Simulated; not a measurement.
# F3La, PBE: a self-consistent calculation at fixed positions

Program: an electronic-structure code (development build), plane waves with its own PAW datasets. The cell is strained, with displaced atoms. It was generated, and needn't be a real material.

## Input

Lengths are in Å, energies in eV and positions fractional. Keys for the starting density, mixing and convergence are left out.

```yaml
crystal:
  lattice:
    - [-0.035082, 3.898138, 0.017521]
    - [3.769023, -0.035082, -0.048403]
    - [1.909196, 1.916243, -3.381173]
  atoms:
    - { symbol: F, position: [0.247422, 0.675272, 0.499261] }
    - { symbol: F, position: [0.745255, 0.173927, 0.528912] }
    - { symbol: La, position: [0.031115, 0.946924, 0.030139] }
    - { symbol: F, position: [0.507687, 0.558533, 0.971002] }
kpoints:
  mp_grid: { grid: [5, 6, 5], shift: [0.5, 0.0, 0.0] }
magnetization:
  spin_polarized: false
scf:
  occupations: { method: fermi_dirac }
  lower_state_search: "off"
hamiltonian:
  pseudopotentials: { kind: paw }
  xc: pbe
basis:
  ecutwfc: 420
```

## Result

- Free energy: -8682.1057 eV per cell, -2170.5264 eV per atom (its zero depends on the PAW datasets)
- Energy extrapolated to zero smearing: -8682.1057 eV per cell
- Valence electrons: 32
- k-points at the start of the run: 76
- Spin: not polarised

Electrons near each atom are the smooth valence density's integral over a sphere (radii in Å: F 0.96, La 1.40). The spheres may overlap, only waves up to 11 Å⁻¹ are summed, and the values aren't ionic charges.

| Atom | Electrons |
|---|---|
| F 1 | 6.75 |
| F 2 | 6.75 |
| La 3 | 8.11 |
| F 4 | 6.74 |

Long-wave Fourier components of the smooth valence density, as its integral over the cell times exp(-iG·r), in electrons:

| h k l | d, Å | Re | Im |
|---|---|---|---|
| 1 0 0 | 3.385 | -1.21 | -0.67 |
| 0 0 1 | 3.365 | -1.14 | 1.16 |
| 1 0 1 | 3.360 | -2.38 | -2.51 |
| 0 1 1 | 3.324 | -0.12 | 2.15 |
| 0 1 0 | 3.253 | -1.06 | 3.57 |
| 1 -1 0 | 2.734 | -1.47 | 4.48 |
| 1 1 1 | 2.685 | -1.10 | -5.45 |
| 1 -1 -1 | 2.148 | 14.1 | -3.06 |
| 1 1 2 | 2.111 | 13.9 | 1.99 |
| 1 -1 1 | 2.097 | 12.3 | -3.40 |
| 1 1 0 | 2.086 | 12.9 | 2.54 |
| 1 0 -1 | 1.952 | -1.70 | 0.94 |
| 0 1 2 | 1.949 | -3.89 | -0.42 |
| 2 0 1 | 1.949 | 12.7 | -0.68 |

This state isn't known to be the ground state.
